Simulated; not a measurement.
# Ba2YbReO6, PBE: a self-consistent calculation at fixed positions

Program: an electronic-structure code (development build), plane waves with its own PAW datasets. The cell matches entry 1534227 of the Crystallography Open Database, at 1.015 times its volume per atom.

## Input

Lengths are in Å, energies in eV and positions fractional. Keys for the starting density, mixing and convergence are left out.

```yaml
crystal:
  lattice:
    - [0.0, 4.184729, 4.184729]
    - [4.184729, 0.0, 4.184729]
    - [4.184729, 4.184729, 0.0]
  atoms:
    - { symbol: Ba, position: [0.25, 0.25, 0.25] }
    - { symbol: Ba, position: [0.75, 0.75, 0.75] }
    - { symbol: Yb, position: [0.5, 0.5, 0.5] }
    - { symbol: Re, position: [0.0, 0.0, 0.0] }
    - { symbol: O, position: [0.75, 0.25, 0.25] }
    - { symbol: O, position: [0.25, 0.75, 0.25] }
    - { symbol: O, position: [0.25, 0.75, 0.75] }
    - { symbol: O, position: [0.75, 0.25, 0.75] }
    - { symbol: O, position: [0.25, 0.25, 0.75] }
    - { symbol: O, position: [0.75, 0.75, 0.25] }
kpoints:
  mp_grid: { grid: [4, 4, 4], shift: [0.0, 0.0, 0.0] }
magnetization:
  spin_polarized: false
scf:
  occupations: { method: fermi_dirac }
  lower_state_search: "off"
hamiltonian:
  pseudopotentials: { kind: paw }
  xc: pbe
basis:
  ecutwfc: 420
```

## Result

- Free energy: -39975.9402 eV per cell, -3997.5940 eV per atom (its zero depends on the PAW datasets)
- Energy extrapolated to zero smearing: -39975.8275 eV per cell
- Valence electrons: 95
- k-points at the start of the run: 8
- Spin: not polarised

Electrons near each atom are the smooth valence density's integral over a sphere (radii in Å: Ba 1.40, Yb 1.40, Re 1.40, O 0.95). The spheres may overlap, only waves up to 11 Å⁻¹ are summed, and the values aren't ionic charges.

| Atom | Electrons |
|---|---|
| Ba 1 | 7.37 |
| Ba 2 | 7.37 |
| Yb 3 | 22.79 |
| Re 4 | 13.59 |
| O 5 | 5.67 |
| O 6 | 5.67 |
| O 7 | 5.67 |
| O 8 | 5.67 |
| O 9 | 5.67 |
| O 10 | 5.67 |

Long-wave Fourier components of the smooth valence density, as its integral over the cell times exp(-iG·r), in electrons:

| h k l | d, Å | Re | Im |
|---|---|---|---|
| 0 0 1 | 4.832 | -8.81 | 0.00 |
| 0 1 0 | 4.832 | -8.81 | 0.00 |
| 1 0 0 | 4.832 | -8.81 | 0.00 |
| 1 1 1 | 4.832 | -8.81 | 0.00 |
| 0 1 1 | 4.185 | 29.3 | 0.00 |
| 1 0 1 | 4.185 | 29.3 | 0.00 |
| 1 1 0 | 4.185 | 29.3 | 0.00 |
| 0 1 -1 | 2.959 | 21.9 | 0.00 |
| 1 0 -1 | 2.959 | 21.9 | 0.00 |
| 1 1 2 | 2.959 | 21.9 | 0.00 |
| 1 2 1 | 2.959 | 21.9 | 0.00 |
| 1 -1 0 | 2.959 | 21.9 | 0.00 |
| 2 1 1 | 2.959 | 21.9 | 0.00 |
| 0 1 2 | 2.523 | -8.04 | 0.00 |

This state isn't known to be the ground state.
